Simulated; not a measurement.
# Cl6HfSe4, r2SCAN: a self-consistent calculation at fixed positions

Program: an electronic-structure code (development build), plane waves with its own PAW datasets. The cell is a known structure type with other elements put in, at an estimated volume. It was generated, and needn't be a real material.

## Input

Lengths are in Å, energies in eV and positions fractional. Keys for the starting density, mixing and convergence are left out.

```yaml
crystal:
  lattice:
    - [6.60797, 0.0, 0.0]
    - [0.610886, 6.6355, 0.0]
    - [1.896788, 1.961551, 7.183836]
  atoms:
    - { symbol: Cl, position: [0.1227, 0.6477, 0.1084] }
    - { symbol: Cl, position: [0.8773, 0.3523, 0.8916] }
    - { symbol: Hf, position: [0.0, 0.0, 0.0] }
    - { symbol: Cl, position: [0.2157, 0.0229, 0.6954] }
    - { symbol: Cl, position: [0.7843, 0.9771, 0.3046] }
    - { symbol: Cl, position: [0.27, 0.127, 0.0884] }
    - { symbol: Cl, position: [0.73, 0.873, 0.9116] }
    - { symbol: Se, position: [0.50408, 0.4202, 0.28775] }
    - { symbol: Se, position: [0.49592, 0.5798, 0.71225] }
    - { symbol: Se, position: [0.27738, 0.68076, 0.45809] }
    - { symbol: Se, position: [0.72262, 0.31924, 0.54191] }
kpoints:
  mp_grid: { grid: [3, 3, 3], shift: [0.5, 0.5, 0.5] }
magnetization:
  spin_polarized: false
scf:
  occupations: { method: gaussian, width: 0.0223 }
  lower_state_search: "off"
hamiltonian:
  pseudopotentials: { kind: paw }
  xc: r2scan
basis:
  ecutwfc: 500
```

## Result

- Free energy: -44156.5852 eV per cell, -4014.2350 eV per atom (its zero depends on the PAW datasets)
- Energy extrapolated to zero smearing: -44156.5852 eV per cell
- Valence electrons: 132
- k-points at the start of the run: 14
- Spin: not polarised

Electrons near each atom are the smooth valence density's integral over a sphere (radii in Å: Cl 1.28, Hf 1.40, Se 1.40). The spheres may overlap, only waves up to 11 Å⁻¹ are summed, and the values aren't ionic charges.

| Atom | Electrons |
|---|---|
| Cl 1 | 6.25 |
| Cl 2 | 6.25 |
| Hf 3 | 24.17 |
| Cl 4 | 6.26 |
| Cl 5 | 6.26 |
| Cl 6 | 6.28 |
| Cl 7 | 6.28 |
| Se 8 | 14.56 |
| Se 9 | 14.56 |
| Se 10 | 14.56 |
| Se 11 | 14.56 |

Long-wave Fourier components of the smooth valence density, as the integral over the cell of the density times exp(-iG·r), in electrons:

| h k l | d, Å | Re | Im |
|---|---|---|---|
| 0 0 1 | 7.184 | 4.68 | 0.00 |
| 1 0 0 | 6.402 | -0.65 | 0.00 |
| 0 1 0 | 6.401 | -0.79 | 0.00 |
| 0 1 1 | 5.562 | 33.8 | 0.00 |
| 1 0 1 | 5.446 | 30.9 | 0.00 |
| 1 1 1 | 4.691 | 11.4 | 0.00 |
| 1 1 0 | 4.584 | 63.3 | 0.00 |
| 1 -1 0 | 4.471 | 22.1 | 0.00 |
| 1 0 -1 | 4.309 | 41.2 | 0.00 |
| 0 1 -1 | 4.255 | 37.6 | 0.00 |
| 1 -1 -1 | 3.834 | 35.6 | 0.00 |
| 1 -1 1 | 3.758 | 25.6 | 0.00 |
| 0 0 2 | 3.592 | 17.5 | 0.00 |
| 0 1 2 | 3.558 | 18.7 | 0.00 |

This state isn't known to be the ground state.
